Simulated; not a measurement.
# F2La2Mn2, HSE06: a self-consistent calculation at fixed positions

Program: an electronic-structure code (development build), plane waves with its own PAW datasets. The cell is a known structure type with other elements put in, at an estimated volume. It was generated, and needn't be a real material.

## Input

Lengths are in Å, energies in eV and positions fractional. Keys for the starting density, mixing and convergence are left out.

```yaml
crystal:
  lattice:
    - [3.87032506, 0.0, 0.0]
    - [0.0, 3.87032506, 0.0]
    - [0.0, 0.0, 6.67731168]
  atoms:
    - { symbol: F, position: [0.75, 0.25, 0.0], spin: 0.0 }
    - { symbol: F, position: [0.25, 0.75, 0.0], spin: 0.0 }
    - { symbol: La, position: [0.25, 0.25, 0.2305], spin: 0.0 }
    - { symbol: La, position: [0.75, 0.75, 0.7695], spin: 0.0 }
    - { symbol: Mn, position: [0.25, 0.25, 0.648], spin: 4.5 }
    - { symbol: Mn, position: [0.75, 0.75, 0.352], spin: 4.5 }
kpoints:
  mp_grid: { grid: [3, 3, 2], shift: [0, 0, 0] }
magnetization:
  spin_polarized: true
scf:
  occupations: { method: fermi_dirac }
hamiltonian:
  pseudopotentials: { kind: paw }
  xc: hse06
basis:
  ecutwfc: 420
```

## Result

The hybrid ran on the mesh above. Its free energy and density were then corrected to a 5×5×3 mesh, by adding the change that a PBE run showed between the two meshes.

- Free energy: -21921.4935 eV per cell, -3653.5822 eV per atom (its zero depends on the PAW datasets)
- Valence electrons: 66
- k-points at the start of the run: 6
- Spin: collinear
- Total spin moment of the cell: about 8.4 μB

Electrons near each atom are the smooth valence density's integral over a sphere (radii in Å: F 0.96, La 1.40, Mn 1.40). The spheres may overlap, only waves up to 11 Å⁻¹ are summed, and the values aren't ionic charges. The spin moments are the program's own, from other spheres that don't overlap.

| Atom | Electrons | Spin moment, μB |
|---|---|---|
| F 1 | 6.80 | 0.01 |
| F 2 | 6.80 | 0.01 |
| La 3 | 8.44 | 0.00 |
| La 4 | 8.44 | 0.00 |
| Mn 5 | 14.26 | 4.26 |
| Mn 6 | 14.26 | 4.26 |

Long-wave Fourier components of the smooth valence density, as its integral over the cell times exp(-iG·r), in electrons:

| h k l | d, Å | Re | Im |
|---|---|---|---|
| 0 0 1 | 6.677 | -1.18 | 0.00 |
| 0 1 1 | 3.349 | 8.16 | 0.00 |
| 0 1 -1 | 3.349 | -8.16 | 0.00 |
| 1 0 1 | 3.349 | 8.16 | 0.00 |
| 1 0 -1 | 3.349 | -8.16 | 0.00 |
| 0 0 2 | 3.339 | -3.99 | 0.00 |
| 1 1 0 | 2.737 | -15.5 | 0.00 |
| 1 -1 0 | 2.737 | 15.5 | 0.00 |
| 1 1 1 | 2.532 | 20.1 | 0.00 |
| 1 1 -1 | 2.532 | 20.1 | 0.00 |
| 1 -1 1 | 2.532 | -20.1 | 0.00 |
| 1 -1 -1 | 2.532 | -20.1 | 0.00 |
| 0 1 2 | 2.528 | -19.1 | 0.00 |
| 0 1 -2 | 2.528 | 19.1 | 0.00 |

This state isn't known to be the ground state.
